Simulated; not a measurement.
# O7Ca3Mn2, PBE +U: a self-consistent calculation at fixed positions

Program: an electronic-structure code (development build), plane waves with its own PAW datasets. The cell is strained, with displaced atoms. It was generated, and needn't be a real material.

## Input

Lengths are in Å, energies in eV and positions fractional. Keys for the starting density, mixing and convergence are left out.

```yaml
crystal:
  lattice:
    - [-0.005921, 3.755648, -0.077006]
    - [3.824417, -0.005921, -0.009168]
    - [1.933418, 2.077888, -10.228328]
  atoms:
    - { symbol: O, position: [0.893323, 0.030476, 0.983835] }
    - { symbol: Ca, position: [0.312867, 0.325581, 0.36657] }
    - { symbol: Ca, position: [0.742791, 0.649777, 0.619878] }
    - { symbol: O, position: [0.652279, 0.113071, 0.80737] }
    - { symbol: O, position: [0.158212, 0.581252, 0.810467] }
    - { symbol: O, position: [0.404909, 0.001715, 0.168817] }
    - { symbol: O, position: [0.887963, 0.433952, 0.172804] }
    - { symbol: Mn, position: [0.166901, 0.07264, 0.797094] }
    - { symbol: Mn, position: [0.922812, 0.944639, 0.182569] }
    - { symbol: O, position: [0.177941, 0.225494, 0.605155] }
    - { symbol: O, position: [0.7382, 0.889052, 0.416494] }
    - { symbol: Ca, position: [0.495577, 0.550604, 0.001039] }
kpoints:
  mp_grid: { grid: [5, 5, 2], shift: [0.5, 0.5, 0.0] }
magnetization:
  spin_polarized: true
scf:
  occupations: { method: fermi_dirac, width: 0.0205 }
hamiltonian:
  pseudopotentials: { kind: paw }
  xc: pbe
  hubbard:
    projectors: all-electron-ortho-atomic
    sites: [{ species: Mn, l: d, u: 1.93, j: 0.89 }]
basis:
  ecutwfc: 420
```

## Result

- Free energy: -17227.9638 eV per cell, -1435.6636 eV per atom (its zero depends on the PAW datasets)
- Energy extrapolated to zero smearing: -17227.9638 eV per cell
- Valence electrons: 102
- k-points at the start of the run: 26
- Spin: collinear
- Total spin moment of the cell: about 6.0 μB

Electrons near each atom are the smooth valence density's integral over a sphere (radii in Å: O 0.95, Ca 1.40, Mn 1.40). The spheres may overlap, only waves up to 11 Å⁻¹ are summed, and the values aren't ionic charges. The spin moments are the program's own, from other spheres that don't overlap.

| Atom | Electrons | Spin moment, μB |
|---|---|---|
| O 1 | 5.60 | -0.12 |
| Ca 2 | 8.43 | 0.00 |
| Ca 3 | 8.56 | 0.00 |
| O 4 | 5.69 | 0.03 |
| O 5 | 5.69 | 0.10 |
| O 6 | 5.73 | 0.09 |
| O 7 | 5.71 | 0.07 |
| Mn 8 | 15.54 | 2.29 |
| Mn 9 | 15.30 | 2.52 |
| O 10 | 5.60 | 0.01 |
| O 11 | 5.57 | 0.01 |
| Ca 12 | 8.50 | 0.01 |

Long-wave Fourier components of the smooth valence density, as its integral over the cell times exp(-iG·r), in electrons:

| h k l | d, Å | Re | Im |
|---|---|---|---|
| 0 0 1 | 10.179 | 12.3 | 1.96 |
| 0 0 2 | 5.089 | -16.1 | -3.85 |
| 0 1 1 | 3.762 | 10.9 | -1.03 |
| 0 1 0 | 3.755 | 17.2 | -5.19 |
| 1 0 1 | 3.718 | 14.1 | 0.67 |
| 1 0 0 | 3.665 | 11.5 | -0.23 |
| 0 0 3 | 3.393 | -15.4 | -5.13 |
| 1 0 2 | 3.342 | -0.36 | 1.72 |
| 0 1 2 | 3.339 | -6.15 | 6.80 |
| 0 1 -1 | 3.325 | 2.48 | 3.23 |
| 1 0 -1 | 3.230 | -7.00 | 0.74 |
| 1 0 3 | 2.817 | -21.5 | 6.51 |
| 0 1 3 | 2.794 | -23.1 | -4.87 |
| 0 1 -2 | 2.781 | -18.4 | 3.85 |

This state isn't known to be the ground state.
